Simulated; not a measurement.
# As8Mg8Na8, r2SCAN: a self-consistent calculation at fixed positions

Program: an electronic-structure code (development build), plane waves with its own PAW datasets. The cell is a slab in vacuum. It was generated, and needn't be a real material.

## Input

Lengths are in Å, energies in eV and positions fractional. Keys for the starting density, mixing and convergence are left out.

```yaml
crystal:
  lattice:
    - [6.949234, 0.0, 0.0]
    - [-0.082227, -4.447635, 0.0]
    - [0.0, 0.0, 32.52561066]
  atoms:
    - { symbol: As, position: [0.185611, 0.18372, 0.32168311] }
    - { symbol: As, position: [0.200882, 0.239323, 0.45965736] }
    - { symbol: As, position: [0.219598, 0.254392, 0.5973754] }
    - { symbol: As, position: [0.246751, 0.260956, 0.73305822] }
    - { symbol: As, position: [0.80651, 0.771722, 0.26160933] }
    - { symbol: As, position: [0.744461, 0.697427, 0.39764139] }
    - { symbol: As, position: [0.782203, 0.751695, 0.53806264] }
    - { symbol: As, position: [0.806265, 0.706127, 0.65888886] }
    - { symbol: Mg, position: [0.010621, 0.166611, 0.26133253] }
    - { symbol: Mg, position: [0.982922, 0.24233, 0.39525616] }
    - { symbol: Mg, position: [0.97668, 0.174066, 0.53019931] }
    - { symbol: Mg, position: [0.97669, 0.23477, 0.6676985] }
    - { symbol: Mg, position: [0.009239, 0.789698, 0.32883804] }
    - { symbol: Mg, position: [0.991388, 0.741849, 0.46139367] }
    - { symbol: Mg, position: [0.979859, 0.774878, 0.60351615] }
    - { symbol: Mg, position: [0.971747, 0.748743, 0.73866747] }
    - { symbol: Na, position: [0.625646, 0.325846, 0.32153518] }
    - { symbol: Na, position: [0.577744, 0.247058, 0.4557379] }
    - { symbol: Na, position: [0.582946, 0.288475, 0.60080379] }
    - { symbol: Na, position: [0.613866, 0.223016, 0.72320313] }
    - { symbol: Na, position: [0.363799, 0.795583, 0.26256556] }
    - { symbol: Na, position: [0.369631, 0.77203, 0.39128713] }
    - { symbol: Na, position: [0.339597, 0.715583, 0.53450233] }
    - { symbol: Na, position: [0.352495, 0.764153, 0.67028581] }
kpoints:
  mp_grid: { grid: [3, 4, 1], shift: [0.0, 0.5, 0.0] }
magnetization:
  spin_polarized: false
scf:
  occupations: { method: fermi_dirac }
  lower_state_search: "off"
hamiltonian:
  pseudopotentials: { kind: paw }
  xc: r2scan
efield:
  axis: 3
  dipole_correction: true
basis:
  ecutwfc: 500
```

## Result

- Free energy: -66246.9365 eV per cell, -2760.2890 eV per atom (its zero depends on the PAW datasets)
- Energy extrapolated to zero smearing: -66246.9240 eV per cell
- Valence electrons: 272
- k-points at the start of the run: 6
- Spin: not polarised

Electrons near each atom are the smooth valence density's integral over a sphere (radii in Å: As 1.40, Mg 1.40, Na 1.40). The spheres may overlap, only waves up to 11 Å⁻¹ are summed, and the values aren't ionic charges.

| Atom | Electrons |
|---|---|
| As 1 | 14.42 |
| As 2 | 14.22 |
| As 3 | 14.16 |
| As 4 | 13.96 |
| As 5 | 14.17 |
| As 6 | 14.15 |
| As 7 | 14.22 |
| As 8 | 14.35 |
| Mg 9 | 9.30 |
| Mg 10 | 8.99 |
| Mg 11 | 9.09 |
| Mg 12 | 9.06 |
| Mg 13 | 9.36 |
| Mg 14 | 8.97 |
| Mg 15 | 9.33 |
| Mg 16 | 8.70 |
| Na 17 | 8.23 |
| Na 18 | 8.29 |
| Na 19 | 8.33 |
| Na 20 | 8.30 |
| Na 21 | 8.21 |
| Na 22 | 8.29 |
| Na 23 | 8.22 |
| Na 24 | 8.23 |

Long-wave Fourier components of the smooth valence density, as its integral over the cell times exp(-iG·r), in electrons:

| h k l | d, Å | Re | Im |
|---|---|---|---|
| 0 0 1 | 32.526 | -159 | -3.40 |
| 0 0 2 | 16.263 | -23.4 | -2.35 |
| 0 0 3 | 10.842 | 56.5 | 6.75 |
| 0 0 4 | 8.131 | 16.0 | -0.05 |
| 1 0 0 | 6.948 | 50.0 | -0.86 |
| 1 0 1 | 6.795 | -21.6 | -4.97 |
| 1 0 -1 | 6.795 | -34.5 | 3.85 |
| 0 0 5 | 6.505 | -25.1 | -7.46 |
| 1 0 2 | 6.389 | -2.39 | 1.05 |
| 1 0 -2 | 6.389 | -9.16 | 2.44 |
| 1 0 3 | 5.850 | 0.77 | 9.43 |
| 1 0 -3 | 5.850 | 17.8 | -6.43 |
| 0 0 6 | 5.421 | -28.7 | 4.79 |
| 1 0 4 | 5.282 | 0.32 | -11.8 |

This state isn't known to be the ground state.
